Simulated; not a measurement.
# SrAg2Cu4, a composed functional: a self-consistent calculation at fixed positions

Program: an electronic-structure code (development build), plane waves with its own PAW datasets. The cell is a known structure type with other elements put in, at an estimated volume. It was generated, and needn't be a real material.

## Input

Lengths are in Å, energies in eV and positions fractional. Keys for the starting density, mixing and convergence are left out.

```yaml
crystal:
  lattice:
    - [2.107486, 3.650267, 0.0]
    - [-2.107486, 3.650267, 0.0]
    - [0.0, -2.433512, 7.839596]
  atoms:
    - { symbol: Sr, position: [0.0, 0.0, 0.0] }
    - { symbol: Ag, position: [0.2474, 0.2474, 0.7422] }
    - { symbol: Ag, position: [0.7526, 0.7526, 0.2578] }
    - { symbol: Cu, position: [0.1434, 0.1434, 0.4302] }
    - { symbol: Cu, position: [0.8566, 0.8566, 0.5698] }
    - { symbol: Cu, position: [0.4385, 0.4385, 0.3155] }
    - { symbol: Cu, position: [0.5615, 0.5615, 0.6845] }
kpoints:
  mp_grid: { grid: [3, 3, 1], shift: [0, 0, 0] }
magnetization:
  spin_polarized: false
scf:
  occupations: { method: fermi_dirac, width: 0.0327 }
hamiltonian:
  pseudopotentials: { kind: paw }
  xc:
    exchange: pbe
    correlation: pbe
    exx: { coeff: 0.451, omega: 0.233 }
basis:
  ecutwfc: 420
```

## Result

The hybrid ran on the mesh above. Its free energy and density were then corrected to a 5×5×3 mesh, by adding the change that a PBE run showed between the two meshes.

- Free energy: -45235.1832 eV per cell, -6462.1690 eV per atom (its zero depends on the PAW datasets)
- Valence electrons: 124
- k-points at the start of the run: 4
- Spin: not polarised

Electrons near each atom are the smooth valence density's integral over a sphere (radii in Å: Sr 1.40, Ag 1.40, Cu 1.40). The spheres may overlap, only waves up to 11 Å⁻¹ are summed, and the values aren't ionic charges.

| Atom | Electrons |
|---|---|
| Sr 1 | 8.01 |
| Ag 2 | 18.40 |
| Ag 3 | 18.40 |
| Cu 4 | 18.66 |
| Cu 5 | 18.66 |
| Cu 6 | 18.67 |
| Cu 7 | 18.67 |

Long-wave Fourier components of the smooth valence density, as its integral over the cell times exp(-iG·r), in electrons:

| h k l | d, Å | Re | Im |
|---|---|---|---|
| 0 0 1 | 7.840 | -40.6 | 0.00 |
| 0 0 2 | 3.920 | -24.9 | 0.00 |
| 0 1 0 | 3.607 | -3.60 | 0.00 |
| 1 0 0 | 3.607 | -3.60 | 0.00 |
| 1 1 -1 | 3.607 | -3.59 | 0.00 |
| 0 1 -1 | 3.486 | -7.30 | 0.00 |
| 1 0 -1 | 3.486 | -7.30 | 0.00 |
| 1 1 0 | 3.486 | -7.31 | 0.00 |
| 0 1 1 | 3.101 | 4.71 | 0.00 |
| 1 0 1 | 3.101 | 4.71 | 0.00 |
| 1 1 -2 | 3.101 | 4.69 | 0.00 |
| 0 1 -2 | 2.884 | 10.7 | 0.00 |
| 1 0 -2 | 2.884 | 10.7 | 0.00 |
| 1 1 1 | 2.884 | 10.6 | 0.00 |

This state isn't known to be the ground state.
